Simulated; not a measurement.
# Sr12S11, r2SCAN: a self-consistent calculation at fixed positions

Program: an electronic-structure code (development build), plane waves with its own PAW datasets. The cell is a crystal's, with a point defect. It was generated, and needn't be a real material.

## Input

Lengths are in Å, energies in eV and positions fractional. Keys for the starting density, mixing and convergence are left out.

```yaml
crystal:
  lattice:
    - [0.0, 6.0415408, 6.0415408]
    - [6.0415408, 0.0, 6.0415408]
    - [9.0623112, 9.0623112, 0.0]
  atoms:
    - { symbol: Sr, position: [0.0, 0.0, 0.0] }
    - { symbol: Sr, position: [0.0, 0.0, 0.333333333] }
    - { symbol: Sr, position: [0.998949007, 0.998949007, 0.667367329], spin: 0.1667 }
    - { symbol: Sr, position: [0.998949007, 0.501050993, 0.999299338], spin: 0.1667 }
    - { symbol: Sr, position: [0.0, 0.5, 0.333333333] }
    - { symbol: Sr, position: [0.998949007, 0.501050993, 0.667367329], spin: 0.1667 }
    - { symbol: Sr, position: [0.501050993, 0.998949007, 0.999299338], spin: 0.1667 }
    - { symbol: Sr, position: [0.5, 0.0, 0.333333333] }
    - { symbol: Sr, position: [0.501050993, 0.998949007, 0.667367329], spin: 0.1667 }
    - { symbol: Sr, position: [0.501050993, 0.501050993, 0.999299338], spin: 0.1667 }
    - { symbol: Sr, position: [0.5, 0.5, 0.333333333] }
    - { symbol: Sr, position: [0.5, 0.5, 0.666666667] }
    - { symbol: S, position: [0.25, 0.25, 0.166666667] }
    - { symbol: S, position: [0.25, 0.25, 0.5] }
    - { symbol: S, position: [0.25, 0.25, 0.833333333] }
    - { symbol: S, position: [0.25, 0.75, 0.166666667] }
    - { symbol: S, position: [0.25, 0.75, 0.5] }
    - { symbol: S, position: [0.25, 0.75, 0.833333333] }
    - { symbol: S, position: [0.75, 0.25, 0.166666667] }
    - { symbol: S, position: [0.75, 0.25, 0.5] }
    - { symbol: S, position: [0.75, 0.25, 0.833333333] }
    - { symbol: S, position: [0.75, 0.75, 0.166666667] }
    - { symbol: S, position: [0.75, 0.75, 0.5] }
kpoints:
  mp_grid: { grid: [3, 3, 2], shift: [0.0, 0.0, 0.0] }
magnetization:
  spin_polarized: true
scf:
  occupations: { method: fermi_dirac, width: 0.0165 }
hamiltonian:
  pseudopotentials: { kind: paw }
  xc: r2scan
basis:
  ecutwfc: 500
total_charge: 1
```

## Result

- Free energy: -52686.8698 eV per cell, -2290.7335 eV per atom (its zero depends on the PAW datasets)
- Energy extrapolated to zero smearing: -52686.8698 eV per cell
- Valence electrons: 185
- k-points at the start of the run: 8
- Spin: collinear
- Total spin moment of the cell: about 1.0 μB

Electrons near each atom are the smooth valence density's integral over a sphere (radii in Å: Sr 1.40, S 1.32). The spheres may overlap, only waves up to 11 Å⁻¹ are summed, and the values aren't ionic charges. The spin moments are the program's own, from other spheres that don't overlap.

| Atom | Electrons | Spin moment, μB |
|---|---|---|
| Sr 1 | 8.01 | 0.00 |
| Sr 2 | 8.01 | 0.00 |
| Sr 3 | 7.99 | 0.02 |
| Sr 4 | 7.99 | 0.02 |
| Sr 5 | 8.01 | 0.00 |
| Sr 6 | 7.99 | 0.02 |
| Sr 7 | 7.99 | 0.02 |
| Sr 8 | 8.01 | 0.00 |
| Sr 9 | 7.99 | 0.02 |
| Sr 10 | 7.99 | 0.02 |
| Sr 11 | 8.01 | 0.00 |
| Sr 12 | 8.01 | 0.00 |
| S 13 | 5.36 | 0.01 |
| S 14 | 5.36 | 0.01 |
| S 15 | 5.37 | 0.01 |
| S 16 | 5.37 | 0.01 |
| S 17 | 5.37 | 0.01 |
| S 18 | 5.37 | 0.01 |
| S 19 | 5.37 | 0.01 |
| S 20 | 5.37 | 0.01 |
| S 21 | 5.37 | 0.01 |
| S 22 | 5.37 | 0.01 |
| S 23 | 5.37 | 0.01 |

Long-wave Fourier components of the smooth valence density, as its integral over the cell times exp(-iG·r), in electrons:

| h k l | d, Å | Re | Im |
|---|---|---|---|
| 0 0 1 | 10.464 | -2.83 | -4.89 |
| 1 1 1 | 7.399 | 2.63 | 4.56 |
| 0 1 1 | 6.976 | 4.61 | -2.66 |
| 0 1 0 | 6.976 | 0.00 | -5.12 |
| 1 0 0 | 6.976 | 0.00 | -5.12 |
| 1 0 1 | 6.976 | 4.61 | -2.66 |
| 1 1 0 | 6.042 | 5.23 | 0.00 |
| 1 1 2 | 6.042 | -2.45 | 4.23 |
| 0 0 2 | 5.232 | 2.30 | -3.98 |
| 0 1 2 | 5.076 | 4.26 | 2.46 |
| 0 1 -1 | 5.076 | -3.96 | -2.29 |
| 1 0 -1 | 5.076 | -3.96 | -2.29 |
| 1 0 2 | 5.076 | 4.26 | 2.46 |
| 1 -1 0 | 4.272 | -4.17 | 0.00 |

This state isn't known to be the ground state.
